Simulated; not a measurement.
# Se4C4N4Rh4, PBE: a self-consistent calculation at fixed positions

Program: an electronic-structure code (development build), plane waves with its own PAW datasets. The cell is a known structure type with other elements put in, then strained and with its atoms displaced. It was generated, and needn't be a real material.

## Input

Lengths are in Å, energies in eV and positions fractional. Keys for the starting density, mixing and convergence are left out.

```yaml
crystal:
  lattice:
    - [3.990773, 0.002096, 5.1e-05]
    - [0.003616, 6.894549, 5.3e-05]
    - [0.000141, 8.5e-05, 10.991376]
  atoms:
    - { symbol: Se, position: [0.007521, 0.519477, 0.239285] }
    - { symbol: Se, position: [0.499247, 0.996299, 0.726398] }
    - { symbol: Se, position: [0.050248, 0.46806, 0.764425] }
    - { symbol: Se, position: [0.516161, 0.027287, 0.265382] }
    - { symbol: C, position: [0.001634, 0.654235, 0.108131] }
    - { symbol: C, position: [0.496192, 0.866267, 0.602332] }
    - { symbol: C, position: [0.982394, 0.356339, 0.898618] }
    - { symbol: C, position: [0.509742, 0.156576, 0.403334] }
    - { symbol: "N", position: [0.984886, 0.759966, 0.023147] }
    - { symbol: "N", position: [0.45422, 0.759424, 0.521443] }
    - { symbol: "N", position: [0.992235, 0.242622, 0.97181] }
    - { symbol: "N", position: [0.534421, 0.281004, 0.469687] }
    - { symbol: Rh, position: [0.022673, 0.181114, 0.150619] }
    - { symbol: Rh, position: [0.495067, 0.314841, 0.650842] }
    - { symbol: Rh, position: [0.985402, 0.851541, 0.856235] }
    - { symbol: Rh, position: [0.534874, 0.668796, 0.357753] }
kpoints:
  mp_grid: { grid: [5, 3, 2], shift: [0.5, 0.5, 0.0] }
magnetization:
  spin_polarized: false
scf:
  occupations: { method: fermi_dirac }
  lower_state_search: "off"
hamiltonian:
  pseudopotentials: { kind: paw }
  xc: pbe
basis:
  ecutwfc: 420
```

## Result

- Free energy: -50015.7603 eV per cell, -3125.9850 eV per atom (its zero depends on the PAW datasets)
- Energy extrapolated to zero smearing: -50015.5952 eV per cell
- Valence electrons: 168
- k-points at the start of the run: 16
- Spin: not polarised

Electrons near each atom are the smooth valence density's integral over a sphere (radii in Å: Se 1.40, C 1.06, N 1.02, Rh 1.40). The spheres may overlap, only waves up to 11 Å⁻¹ are summed, and the values aren't ionic charges.

| Atom | Electrons |
|---|---|
| Se 1 | 15.50 |
| Se 2 | 15.77 |
| Se 3 | 15.54 |
| Se 4 | 15.38 |
| C 5 | 4.83 |
| C 6 | 5.07 |
| C 7 | 5.13 |
| C 8 | 4.98 |
| N 9 | 5.35 |
| N 10 | 5.41 |
| N 11 | 5.48 |
| N 12 | 5.47 |
| Rh 13 | 16.21 |
| Rh 14 | 16.34 |
| Rh 15 | 16.15 |
| Rh 16 | 16.25 |

Long-wave Fourier components of the smooth valence density, as its integral over the cell times exp(-iG·r), in electrons:

| h k l | d, Å | Re | Im |
|---|---|---|---|
| 0 0 1 | 10.991 | -1.57 | -0.14 |
| 0 1 0 | 6.894 | 2.21 | -5.70 |
| 0 1 1 | 5.841 | 8.92 | 3.13 |
| 0 1 -1 | 5.841 | 3.14 | -3.90 |
| 0 0 2 | 5.496 | -49.9 | 0.62 |
| 0 1 2 | 4.298 | -29.8 | 3.82 |
| 0 1 -2 | 4.297 | 29.7 | 7.16 |
| 1 0 0 | 3.991 | -0.24 | -0.84 |
| 1 0 1 | 3.751 | 63.1 | -2.68 |
| 1 0 -1 | 3.751 | 53.4 | 0.05 |
| 0 0 3 | 3.664 | 2.40 | 0.32 |
| 1 1 0 | 3.455 | -32.1 | 4.59 |
| 1 -1 0 | 3.452 | -25.3 | 2.90 |
| 0 2 0 | 3.447 | 1.96 | 1.45 |

This state isn't known to be the ground state.
